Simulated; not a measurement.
# Ca4Si6Ag2, PBE: a self-consistent calculation at fixed positions

Program: an electronic-structure code (development build), plane waves with its own PAW datasets. The cell is a slab in vacuum. It was generated, and needn't be a real material.

## Input

Lengths are in Å, energies in eV and positions fractional. Keys for the starting density, mixing and convergence are left out.

```yaml
crystal:
  lattice:
    - [8.500503, 0.0, 0.0]
    - [2.091676, -5.81589, 0.0]
    - [0.0, 0.0, 20.96871915]
  atoms:
    - { symbol: Ca, position: [0.916233, 0.293649, 0.43060513] }
    - { symbol: Ca, position: [0.770614, 0.873571, 0.56966228] }
    - { symbol: Ca, position: [0.420796, 0.275262, 0.43183668] }
    - { symbol: Ca, position: [0.275216, 0.853137, 0.56353561] }
    - { symbol: Si, position: [0.905382, 0.287296, 0.5938018] }
    - { symbol: Si, position: [0.781465, 0.874249, 0.40536572] }
    - { symbol: Si, position: [0.637985, 0.427975, 0.55118822] }
    - { symbol: Si, position: [0.066414, 0.718203, 0.45595248] }
    - { symbol: Si, position: [0.27602, 0.854448, 0.40553582] }
    - { symbol: Si, position: [0.427791, 0.267404, 0.59463428] }
    - { symbol: Ag, position: [0.134331, 0.440748, 0.54467638] }
    - { symbol: Ag, position: [0.555167, 0.726655, 0.45336753] }
kpoints:
  mp_grid: { grid: [3, 3, 1], shift: [0.5, 0.5, 0.0] }
magnetization:
  spin_polarized: false
scf:
  occupations: { method: cold, width: 0.2645 }
  lower_state_search: "off"
hamiltonian:
  pseudopotentials: { kind: paw }
  xc: pbe
efield:
  axis: 3
  dipole_correction: true
basis:
  ecutwfc: 420
```

## Result

- Free energy: -26262.5670 eV per cell, -2188.5472 eV per atom (its zero depends on the PAW datasets)
- Energy extrapolated to zero smearing: -26262.5596 eV per cell
- Valence electrons: 102
- k-points at the start of the run: 5
- Spin: not polarised

Electrons near each atom are the smooth valence density's integral over a sphere (radii in Å: Ca 1.40, Si 1.40, Ag 1.40). The spheres may overlap, only waves up to 11 Å⁻¹ are summed, and the values aren't ionic charges.

| Atom | Electrons |
|---|---|
| Ca 1 | 8.31 |
| Ca 2 | 8.33 |
| Ca 3 | 8.31 |
| Ca 4 | 8.33 |
| Si 5 | 3.11 |
| Si 6 | 3.03 |
| Si 7 | 3.23 |
| Si 8 | 3.24 |
| Si 9 | 3.12 |
| Si 10 | 3.05 |
| Ag 11 | 18.16 |
| Ag 12 | 18.16 |

Long-wave Fourier components of the smooth valence density, as its integral over the cell times exp(-iG·r), in electrons:

| h k l | d, Å | Re | Im |
|---|---|---|---|
| 0 0 1 | 20.969 | -92.3 | -0.31 |
| 0 0 2 | 10.484 | 66.9 | 0.47 |
| 1 0 0 | 7.999 | -4.52 | -5.37 |
| 1 0 1 | 7.474 | 8.03 | 11.7 |
| 1 0 -1 | 7.474 | 0.43 | -0.85 |
| 0 0 3 | 6.990 | -34.4 | -0.38 |
| 1 0 2 | 6.359 | -10.8 | -17.3 |
| 1 0 -2 | 6.359 | 3.98 | 6.51 |
| 0 1 0 | 5.816 | -11.4 | 7.24 |
| 1 1 0 | 5.713 | -14.7 | -6.55 |
| 0 1 1 | 5.604 | 13.6 | -8.67 |
| 0 1 -1 | 5.604 | 9.46 | -5.90 |
| 1 1 1 | 5.512 | 7.91 | 3.92 |
| 1 1 -1 | 5.512 | 20.2 | 8.74 |

This state isn't known to be the ground state.
